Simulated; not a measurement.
# Dy2Cs2Se6Zn2, r2SCAN: a self-consistent calculation at fixed positions

Program: an electronic-structure code (development build), plane waves with its own PAW datasets. The cell is a slab in vacuum. It was generated, and needn't be a real material.

## Input

Lengths are in Å, energies in eV and positions fractional. Keys for the starting density, mixing and convergence are left out.

```yaml
crystal:
  lattice:
    - [8.200349, 0.0, 0.0]
    - [1.073145, -4.026211, 0.0]
    - [0.0, 0.0, 23.853204]
  atoms:
    - { symbol: Dy, position: [0.999045, 0.982297, 0.070651] }
    - { symbol: Dy, position: [0.98549, 0.017461, 0.300176] }
    - { symbol: Cs, position: [0.496223, 0.742021, 0.418331] }
    - { symbol: Cs, position: [0.455449, 0.292752, 0.186736] }
    - { symbol: Se, position: [0.23266, 0.393702, 0.043619] }
    - { symbol: Se, position: [0.743801, 0.61104, 0.275427] }
    - { symbol: Se, position: [0.757374, 0.626145, 0.09528] }
    - { symbol: Se, position: [0.217518, 0.396145, 0.328148] }
    - { symbol: Se, position: [0.858965, 0.043986, 0.417193] }
    - { symbol: Se, position: [0.090129, 0.956874, 0.189345] }
    - { symbol: Zn, position: [0.051828, 0.463502, 0.417803] }
    - { symbol: Zn, position: [0.905353, 0.541891, 0.186552] }
kpoints:
  mp_grid: { grid: [3, 5, 1], shift: [0.5, 0.0, 0.0] }
magnetization:
  spin_polarized: false
scf:
  occupations: { method: gaussian, width: 0.2207 }
  lower_state_search: standard
hamiltonian:
  pseudopotentials: { kind: paw }
  xc: r2scan
basis:
  ecutwfc: 500
```

## Result

- Free energy: -72134.7520 eV per cell, -6011.2293 eV per atom (its zero depends on the PAW datasets)
- Energy extrapolated to zero smearing: -72134.5241 eV per cell
- Valence electrons: 178
- k-points at the start of the run: 8
- Spin: not polarised

Electrons near each atom are the smooth valence density's integral over a sphere (radii in Å: Dy 1.40, Cs 1.40, Se 1.40, Zn 1.40). The spheres may overlap, only waves up to 11 Å⁻¹ are summed, and the values aren't ionic charges.

| Atom | Electrons |
|---|---|
| Dy 1 | 17.71 |
| Dy 2 | 17.78 |
| Cs 3 | 6.68 |
| Cs 4 | 6.69 |
| Se 5 | 14.95 |
| Se 6 | 15.11 |
| Se 7 | 15.05 |
| Se 8 | 15.09 |
| Se 9 | 15.03 |
| Se 10 | 15.18 |
| Zn 11 | 11.05 |
| Zn 12 | 11.28 |

Long-wave Fourier components of the smooth valence density, as its integral over the cell times exp(-iG·r), in electrons:

| h k l | d, Å | Re | Im |
|---|---|---|---|
| 0 0 1 | 23.853 | 12.4 | -122 |
| 0 0 2 | 11.927 | -15.0 | -2.78 |
| 0 0 3 | 7.951 | 16.6 | -38.6 |
| 1 0 0 | 7.924 | 69.0 | 6.22 |
| 1 0 1 | 7.520 | 14.1 | -54.3 |
| 1 0 -1 | 7.520 | -2.49 | 41.7 |
| 1 0 2 | 6.600 | -3.31 | -9.51 |
| 1 0 -2 | 6.600 | -10.2 | -5.99 |
| 0 0 4 | 5.963 | -11.2 | -18.6 |
| 1 0 3 | 5.613 | 7.91 | -31.5 |
| 1 0 -3 | 5.613 | 6.90 | -0.72 |
| 0 0 5 | 4.771 | -2.98 | -31.6 |
| 1 0 4 | 4.765 | -14.1 | -12.9 |
| 1 0 -4 | 4.765 | 3.13 | 5.72 |

This state isn't known to be the ground state.
